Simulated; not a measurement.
# Bi8Ni2La2, a composed functional: a self-consistent calculation at fixed positions

Program: an electronic-structure code (development build), plane waves with its own PAW datasets. The cell is a known structure type with other elements put in, then strained and with its atoms displaced. It was generated, and needn't be a real material.

## Input

Lengths are in Å, energies in eV and positions fractional. Keys for the starting density, mixing and convergence are left out.

```yaml
crystal:
  lattice:
    - [4.774701, -0.005228, 0.011166]
    - [2.397205, -8.95251, -0.006408]
    - [-0.017989, -0.01025, -7.587724]
  atoms:
    - { symbol: Bi, position: [0.511839, 0.998587, 0.995961] }
    - { symbol: Bi, position: [0.495968, 0.010932, 0.498348] }
    - { symbol: Ni, position: [0.788857, 0.450715, 0.734577] }
    - { symbol: Ni, position: [0.235206, 0.549505, 0.237522] }
    - { symbol: Bi, position: [0.325879, 0.377643, 0.959181] }
    - { symbol: Bi, position: [0.694991, 0.616988, 0.460364] }
    - { symbol: Bi, position: [0.696512, 0.620628, 0.055576] }
    - { symbol: Bi, position: [0.315442, 0.378506, 0.556341] }
    - { symbol: La, position: [0.106245, 0.770017, 0.76076] }
    - { symbol: La, position: [0.879955, 0.229333, 0.243082] }
    - { symbol: Bi, position: [0.917955, 0.151738, 0.744881] }
    - { symbol: Bi, position: [0.066919, 0.842035, 0.251253] }
kpoints:
  mp_grid: { grid: [4, 2, 3], shift: [0.5, 0.0, 0.0] }
magnetization:
  spin_polarized: false
scf:
  occupations: { method: fermi_dirac }
  lower_state_search: "off"
hamiltonian:
  pseudopotentials: { kind: paw }
  xc: { exchange: { b88: 0.15, pbe: 0.85 }, correlation: vwn5 }
basis:
  ecutwfc: 420
```

## Result

- Free energy: -124401.9083 eV per cell, -10366.8257 eV per atom (its zero depends on the PAW datasets)
- Energy extrapolated to zero smearing: -124401.7898 eV per cell
- Valence electrons: 178
- k-points at the start of the run: 12
- Spin: not polarised

Electrons near each atom are the smooth valence density's integral over a sphere (radii in Å: Bi 1.40, Ni 1.38, La 1.40). The spheres may overlap, only waves up to 11 Å⁻¹ are summed, and the values aren't ionic charges.

| Atom | Electrons |
|---|---|
| Bi 1 | 12.91 |
| Bi 2 | 12.89 |
| Ni 3 | 17.61 |
| Ni 4 | 17.60 |
| Bi 5 | 12.99 |
| Bi 6 | 12.98 |
| Bi 7 | 12.94 |
| Bi 8 | 12.94 |
| La 9 | 8.21 |
| La 10 | 8.21 |
| Bi 11 | 12.96 |
| Bi 12 | 12.95 |

Long-wave Fourier components of the smooth valence density, as its integral over the cell times exp(-iG·r), in electrons:

| h k l | d, Å | Re | Im |
|---|---|---|---|
| 0 1 0 | 8.950 | -27.7 | -0.88 |
| 0 0 1 | 7.588 | 0.17 | 0.30 |
| 0 1 1 | 5.795 | 25.1 | 2.47 |
| 0 1 -1 | 5.780 | -24.3 | 1.38 |
| 1 1 0 | 4.616 | -4.11 | 3.30 |
| 1 0 0 | 4.611 | -3.84 | 2.44 |
| 0 2 0 | 4.475 | 29.4 | -1.64 |
| 1 1 -1 | 3.950 | -20.3 | 5.72 |
| 1 0 -1 | 3.950 | 19.8 | -3.50 |
| 1 1 1 | 3.937 | 21.4 | 2.20 |
| 1 0 1 | 3.931 | -21.0 | -0.65 |
| 0 2 1 | 3.859 | -14.9 | 1.53 |
| 0 2 -1 | 3.850 | 12.6 | 0.16 |
| 0 0 2 | 3.794 | -8.54 | -7.94 |

This state isn't known to be the ground state.
